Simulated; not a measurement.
# AgLiF6Cs2, PBE: a self-consistent calculation at fixed positions

Program: an electronic-structure code (development build), plane waves with its own PAW datasets. The cell is a known structure type with other elements put in, then strained and with its atoms displaced. It was generated, and needn't be a real material.

## Input

Lengths are in Å, energies in eV and positions fractional. Keys for the starting density, mixing and convergence are left out.

```yaml
crystal:
  lattice:
    - [0.060054, 4.492663, 4.357614]
    - [4.444883, -0.056696, 4.474365]
    - [4.453878, 4.618408, -0.065691]
  atoms:
    - { symbol: Ag, position: [0.972094, 0.010574, 0.01385] }
    - { symbol: Li, position: [0.4989, 0.500664, 0.507471] }
    - { symbol: F, position: [0.756102, 0.250702, 0.2282] }
    - { symbol: F, position: [0.237615, 0.779144, 0.201943] }
    - { symbol: F, position: [0.208931, 0.808624, 0.772763] }
    - { symbol: F, position: [0.787455, 0.235926, 0.76615] }
    - { symbol: F, position: [0.226145, 0.239654, 0.785424] }
    - { symbol: F, position: [0.778379, 0.755246, 0.257842] }
    - { symbol: Cs, position: [0.257483, 0.257779, 0.248241] }
    - { symbol: Cs, position: [0.771792, 0.715117, 0.753664] }
kpoints:
  mp_grid: { grid: [4, 4, 4], shift: [0.0, 0.5, 0.0] }
magnetization:
  spin_polarized: false
scf:
  occupations: { method: fermi_dirac }
  lower_state_search: "off"
hamiltonian:
  pseudopotentials: { kind: paw }
  xc: pbe
basis:
  ecutwfc: 420
```

## Result

- Free energy: -23990.5256 eV per cell, -2399.0526 eV per atom (its zero depends on the PAW datasets)
- Energy extrapolated to zero smearing: -23990.4112 eV per cell
- Valence electrons: 82
- k-points at the start of the run: 32
- Spin: not polarised

Electrons near each atom are the smooth valence density's integral over a sphere (radii in Å: Ag 1.40, Li 1.40, F 0.96, Cs 1.40). The spheres may overlap, only waves up to 11 Å⁻¹ are summed, and the values aren't ionic charges.

| Atom | Electrons |
|---|---|
| Ag 1 | 18.42 |
| Li 2 | 2.28 |
| F 3 | 6.67 |
| F 4 | 6.65 |
| F 5 | 6.67 |
| F 6 | 6.68 |
| F 7 | 6.65 |
| F 8 | 6.68 |
| Cs 9 | 6.70 |
| Cs 10 | 6.71 |

Long-wave Fourier components of the smooth valence density, as its integral over the cell times exp(-iG·r), in electrons:

| h k l | d, Å | Re | Im |
|---|---|---|---|
| 0 0 1 | 5.249 | 19.6 | -1.19 |
| 0 1 0 | 5.237 | 17.0 | -1.73 |
| 1 1 1 | 5.152 | 21.4 | -0.10 |
| 1 0 0 | 5.060 | 20.1 | 2.71 |
| 1 0 1 | 4.581 | 20.1 | 1.51 |
| 1 1 0 | 4.446 | 19.5 | -0.86 |
| 0 1 1 | 4.419 | 20.2 | -1.82 |
| 0 1 -1 | 3.257 | 11.1 | -1.24 |
| 1 1 2 | 3.205 | 11.4 | -4.06 |
| 1 -1 0 | 3.156 | 10.9 | -1.18 |
| 1 2 1 | 3.153 | 11.0 | 3.09 |
| 2 1 1 | 3.128 | 10.9 | 4.78 |
| 1 0 -1 | 3.115 | 10.1 | -1.69 |
| 1 0 2 | 2.786 | 5.56 | -0.37 |

This state isn't known to be the ground state.
